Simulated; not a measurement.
# Ho2Ni4, r2SCAN: a self-consistent calculation at fixed positions

Program: an electronic-structure code (development build), plane waves with its own PAW datasets. The cell matches entry 1522472 of the Crystallography Open Database, at 1.045 times its volume per atom.

## Input

Lengths are in Å, energies in eV and positions fractional. Keys for the starting density, mixing and convergence are left out.

```yaml
crystal:
  lattice:
    - [0.0, 3.62617091, 3.62617091]
    - [3.62617091, 0.0, 3.62617091]
    - [3.62617091, 3.62617091, 0.0]
  atoms:
    - { symbol: Ho, position: [0.0, 0.0, 0.0] }
    - { symbol: Ho, position: [0.25, 0.25, 0.25] }
    - { symbol: Ni, position: [0.625, 0.625, 0.625] }
    - { symbol: Ni, position: [0.125, 0.625, 0.625] }
    - { symbol: Ni, position: [0.625, 0.625, 0.125] }
    - { symbol: Ni, position: [0.625, 0.125, 0.625] }
kpoints:
  mp_grid: { grid: [4, 4, 4], shift: [0.0, 0.0, 0.0] }
magnetization:
  spin_polarized: false
scf:
  occupations: { method: fermi_dirac, width: 0.0853 }
  lower_state_search: standard
hamiltonian:
  pseudopotentials: { kind: paw }
  xc: r2scan
basis:
  ecutwfc: 500
```

## Result

- Free energy: -46038.9390 eV per cell, -7673.1565 eV per atom (its zero depends on the PAW datasets)
- Energy extrapolated to zero smearing: -46038.5868 eV per cell
- Valence electrons: 114
- k-points at the start of the run: 36 (the crystal's symmetry wasn't imposed)
- Spin: not polarised

Electrons near each atom are the smooth valence density's integral over a sphere (radii in Å: Ho 1.40, Ni 1.38). The spheres may overlap, only waves up to 11 Å⁻¹ are summed, and the values aren't ionic charges.

| Atom | Electrons |
|---|---|
| Ho 1 | 19.07 |
| Ho 2 | 19.07 |
| Ni 3 | 17.72 |
| Ni 4 | 17.72 |
| Ni 5 | 17.72 |
| Ni 6 | 17.73 |

Long-wave Fourier components of the smooth valence density, as its integral over the cell times exp(-iG·r), in electrons:

| h k l | d, Å | Re | Im |
|---|---|---|---|
| 0 0 1 | 4.187 | -5.63 | 5.63 |
| 0 1 0 | 4.187 | -5.63 | 5.63 |
| 1 0 0 | 4.187 | -5.63 | 5.63 |
| 1 1 1 | 4.187 | -5.63 | -5.63 |
| 0 1 -1 | 2.564 | 24.0 | 0.00 |
| 1 0 -1 | 2.564 | 24.0 | 0.00 |
| 1 1 2 | 2.564 | 24.0 | 0.00 |
| 1 2 1 | 2.564 | 24.0 | 0.00 |
| 1 -1 0 | 2.564 | 24.0 | 0.00 |
| 2 1 1 | 2.564 | 24.0 | 0.00 |
| 0 1 2 | 2.187 | 26.3 | 26.3 |
| 0 2 1 | 2.187 | 26.3 | 26.3 |
| 1 0 2 | 2.187 | 26.3 | 26.3 |
| 1 1 -1 | 2.187 | 26.3 | -26.3 |

This state isn't known to be the ground state.
